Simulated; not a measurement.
# S8Y4K2Cu2, PBE: a self-consistent calculation at fixed positions

Program: an electronic-structure code (development build), plane waves with its own PAW datasets. The cell is strained, with displaced atoms. It was generated, and needn't be a real material.

## Input

Lengths are in Å, energies in eV and positions fractional. Keys for the starting density, mixing and convergence are left out.

```yaml
crystal:
  lattice:
    - [3.990838, -0.041144, -0.07195]
    - [2.064965, -6.396863, -0.267042]
    - [0.249123, -0.473319, -13.479414]
  atoms:
    - { symbol: S, position: [0.262024, 0.432964, 0.395221] }
    - { symbol: S, position: [0.661051, 0.55617, 0.886842] }
    - { symbol: S, position: [0.692961, 0.587159, 0.614296] }
    - { symbol: S, position: [0.265192, 0.474636, 0.103828] }
    - { symbol: "Y", position: [0.395535, 0.261135, 0.918168] }
    - { symbol: "Y", position: [0.604833, 0.724566, 0.420716] }
    - { symbol: "Y", position: [0.622046, 0.766771, 0.050839] }
    - { symbol: "Y", position: [0.328228, 0.325839, 0.57145] }
    - { symbol: S, position: [0.002, 0.988086, 0.009866] }
    - { symbol: S, position: [0.96055, 0.986211, 0.507655] }
    - { symbol: K, position: [0.161704, 0.765158, 0.741719] }
    - { symbol: K, position: [0.966196, 0.220314, 0.261441] }
    - { symbol: S, position: [0.466308, 0.087863, 0.760364] }
    - { symbol: S, position: [0.608461, 0.882787, 0.2491] }
    - { symbol: Cu, position: [0.854734, 0.362047, 0.757081] }
    - { symbol: Cu, position: [0.173294, 0.672557, 0.246622] }
kpoints:
  mp_grid: { grid: [5, 3, 2], shift: [0.5, 0.0, 0.0] }
magnetization:
  spin_polarized: false
scf:
  occupations: { method: fermi_dirac }
  lower_state_search: "off"
hamiltonian:
  pseudopotentials: { kind: paw }
  xc: pbe
basis:
  ecutwfc: 420
```

## Result

- Free energy: -38960.0863 eV per cell, -2435.0054 eV per atom (its zero depends on the PAW datasets)
- Energy extrapolated to zero smearing: -38960.0858 eV per cell
- Valence electrons: 148
- k-points at the start of the run: 16
- Spin: not polarised

Electrons near each atom are the smooth valence density's integral over a sphere (radii in Å: S 1.32, Y 1.40, K 1.40, Cu 1.40). The spheres may overlap, only waves up to 11 Å⁻¹ are summed, and the values aren't ionic charges.

| Atom | Electrons |
|---|---|
| S 1 | 5.52 |
| S 2 | 5.53 |
| S 3 | 5.51 |
| S 4 | 5.39 |
| Y 5 | 8.97 |
| Y 6 | 8.94 |
| Y 7 | 9.01 |
| Y 8 | 8.93 |
| S 9 | 5.53 |
| S 10 | 5.28 |
| K 11 | 8.00 |
| K 12 | 7.90 |
| S 13 | 5.41 |
| S 14 | 5.51 |
| Cu 15 | 18.66 |
| Cu 16 | 18.64 |

Long-wave Fourier components of the smooth valence density, as the integral over the cell of the density times exp(-iG·r), in electrons:

| h k l | d, Å | Re | Im |
|---|---|---|---|
| 0 0 1 | 13.447 | 1.02 | 1.81 |
| 0 0 2 | 6.724 | -24.3 | 3.45 |
| 0 1 0 | 6.363 | -23.3 | 6.22 |
| 0 1 1 | 5.916 | 33.7 | -4.99 |
| 0 1 -1 | 5.601 | -25.8 | 5.01 |
| 0 1 2 | 4.794 | 18.0 | -0.43 |
| 0 0 3 | 4.482 | 0.55 | 0.31 |
| 0 1 -2 | 4.467 | 7.71 | -0.01 |
| 1 1 0 | 3.827 | 3.25 | -1.97 |
| 0 1 3 | 3.793 | 3.62 | 6.03 |
| 1 0 0 | 3.785 | 5.02 | -4.95 |
| 1 1 1 | 3.735 | 18.7 | -1.77 |
| 1 0 1 | 3.655 | -20.3 | -1.06 |
| 1 0 -1 | 3.632 | 15.6 | 4.36 |

This state isn't known to be the ground state.
